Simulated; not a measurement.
# TeY2, PBE with spin-orbit coupling: a self-consistent calculation at fixed positions

Program: an electronic-structure code (development build), plane waves with its own PAW datasets. The cell is a known structure type with other elements put in, at an estimated volume. It was generated, and needn't be a real material.

## Input

Lengths are in Å, energies in eV and positions fractional. Keys for the starting density, mixing and convergence are left out.

```yaml
crystal:
  lattice:
    - [0.0, 3.812554, 3.812554]
    - [3.812554, 0.0, 3.812554]
    - [3.812554, 3.812554, 0.0]
  atoms:
    - { symbol: Te, position: [0.0, 0.0, 0.0] }
    - { symbol: "Y", position: [0.25, 0.25, 0.25] }
    - { symbol: "Y", position: [0.75, 0.75, 0.75] }
kpoints:
  mp_grid: { grid: [4, 4, 4], shift: [0.0, 0.0, 0.0] }
magnetization:
  noncollinear: true
  spin_orbit: true
scf:
  occupations: { method: cold, width: 0.1702 }
hamiltonian:
  pseudopotentials: { kind: paw_fr }
  xc: pbe
basis:
  ecutwfc: 420
```

## Result

- Free energy: -14682.5770 eV per cell, -4894.1923 eV per atom (its zero depends on the PAW datasets)
- Energy extrapolated to zero smearing: -14682.5733 eV per cell
- Valence electrons: 38
- k-points at the start of the run: 8
- Spin: spinor wavefunctions, with every site's spin moment under 0.01 μB

Electrons near each atom are the smooth valence density's integral over a sphere (radii in Å: Te 1.40, Y 1.40). The spheres may overlap, only waves up to 11 Å⁻¹ are summed, and the values aren't ionic charges.

| Atom | Electrons |
|---|---|
| Te 1 | 14.12 |
| Y 2 | 8.79 |
| Y 3 | 8.79 |

Long-wave Fourier components of the smooth valence density, as its integral over the cell times exp(-iG·r), in electrons:

| h k l | d, Å | Re | Im |
|---|---|---|---|
| 1 1 1 | 4.402 | 12.1 | 0.00 |
| 0 0 1 | 4.402 | 12.1 | 0.00 |
| 0 1 0 | 4.402 | 12.1 | 0.00 |
| 1 0 0 | 4.402 | 12.1 | 0.00 |
| 0 1 1 | 3.813 | -1.86 | 0.00 |
| 1 0 1 | 3.813 | -1.86 | 0.00 |
| 1 1 0 | 3.813 | -1.86 | 0.00 |
| 1 1 2 | 2.696 | 17.7 | 0.00 |
| 1 -1 0 | 2.696 | 17.7 | 0.00 |
| 0 1 -1 | 2.696 | 17.7 | 0.00 |
| 1 0 -1 | 2.696 | 17.7 | 0.00 |
| 1 2 1 | 2.696 | 17.7 | 0.00 |
| 2 1 1 | 2.696 | 17.7 | 0.00 |
| 0 1 2 | 2.299 | 7.03 | 0.00 |

A later search on this cell and these settings reached a state 24 meV per atom lower, so the state above isn't the ground state.
